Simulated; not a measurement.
# S6P2Tl2, PBE: a self-consistent calculation at fixed positions

Program: an electronic-structure code (development build), plane waves with its own PAW datasets. The cell is strained, with displaced atoms. It was generated, and needn't be a real material.

## Input

Lengths are in Å, energies in eV and positions fractional. Keys for the starting density, mixing and convergence are left out.

```yaml
crystal:
  lattice:
    - [-0.073346, 7.042001, 0.00149]
    - [3.911641, -3.562233, 4.454078]
    - [3.977937, 3.477819, -4.57689]
  atoms:
    - { symbol: S, position: [0.508498, 0.31181, 0.301321] }
    - { symbol: S, position: [0.50822, 0.713536, 0.692455] }
    - { symbol: P, position: [0.331698, 0.332708, 0.665397] }
    - { symbol: P, position: [0.663942, 0.67425, 0.344882] }
    - { symbol: Tl, position: [0.995849, 0.728143, 0.737117] }
    - { symbol: Tl, position: [0.992248, 0.262982, 0.270961] }
    - { symbol: S, position: [0.453123, 0.20998, 0.778218] }
    - { symbol: S, position: [0.975004, 0.218774, 0.78326] }
    - { symbol: S, position: [0.544381, 0.789058, 0.225055] }
    - { symbol: S, position: [0.012419, 0.773269, 0.222964] }
kpoints:
  mp_grid: { grid: [3, 3, 3], shift: [0.5, 0.0, 0.0] }
magnetization:
  spin_polarized: false
scf:
  occupations: { method: fermi_dirac }
  lower_state_search: "off"
hamiltonian:
  pseudopotentials: { kind: paw }
  xc: pbe
basis:
  ecutwfc: 420
```

## Result

- Free energy: -29815.1542 eV per cell, -2981.5154 eV per atom (its zero depends on the PAW datasets)
- Energy extrapolated to zero smearing: -29815.1541 eV per cell
- Valence electrons: 72
- k-points at the start of the run: 14
- Spin: not polarised

Electrons near each atom are the smooth valence density's integral over a sphere (radii in Å: S 1.32, P 1.39, Tl 1.40). The spheres may overlap, only waves up to 11 Å⁻¹ are summed, and the values aren't ionic charges.

| Atom | Electrons |
|---|---|
| S 1 | 5.44 |
| S 2 | 5.44 |
| P 3 | 5.37 |
| P 4 | 5.72 |
| Tl 5 | 11.11 |
| Tl 6 | 11.12 |
| S 7 | 5.41 |
| S 8 | 5.40 |
| S 9 | 5.45 |
| S 10 | 5.47 |

Long-wave Fourier components of the smooth valence density, as the integral over the cell of the density times exp(-iG·r), in electrons:

| h k l | d, Å | Re | Im |
|---|---|---|---|
| 0 0 1 | 6.033 | -6.09 | 0.02 |
| 0 1 0 | 5.850 | -4.73 | 0.32 |
| 1 -1 1 | 5.553 | 8.25 | -0.79 |
| 1 0 0 | 5.552 | 8.41 | 1.53 |
| 1 -1 0 | 5.308 | 8.13 | 0.29 |
| 1 0 1 | 5.198 | 9.72 | -0.23 |
| 0 1 -1 | 4.515 | 8.67 | -0.29 |
| 0 1 1 | 3.943 | -2.81 | 0.01 |
| 2 -1 1 | 3.520 | 13.4 | 0.13 |
| 1 0 -1 | 3.475 | -2.61 | -0.32 |
| 1 -1 2 | 3.443 | -1.91 | 0.32 |
| 1 -2 1 | 3.404 | -2.63 | 0.33 |
| 1 1 0 | 3.374 | -3.25 | -0.29 |
| 1 -1 -1 | 3.270 | -11.9 | -0.49 |

This state isn't known to be the ground state.
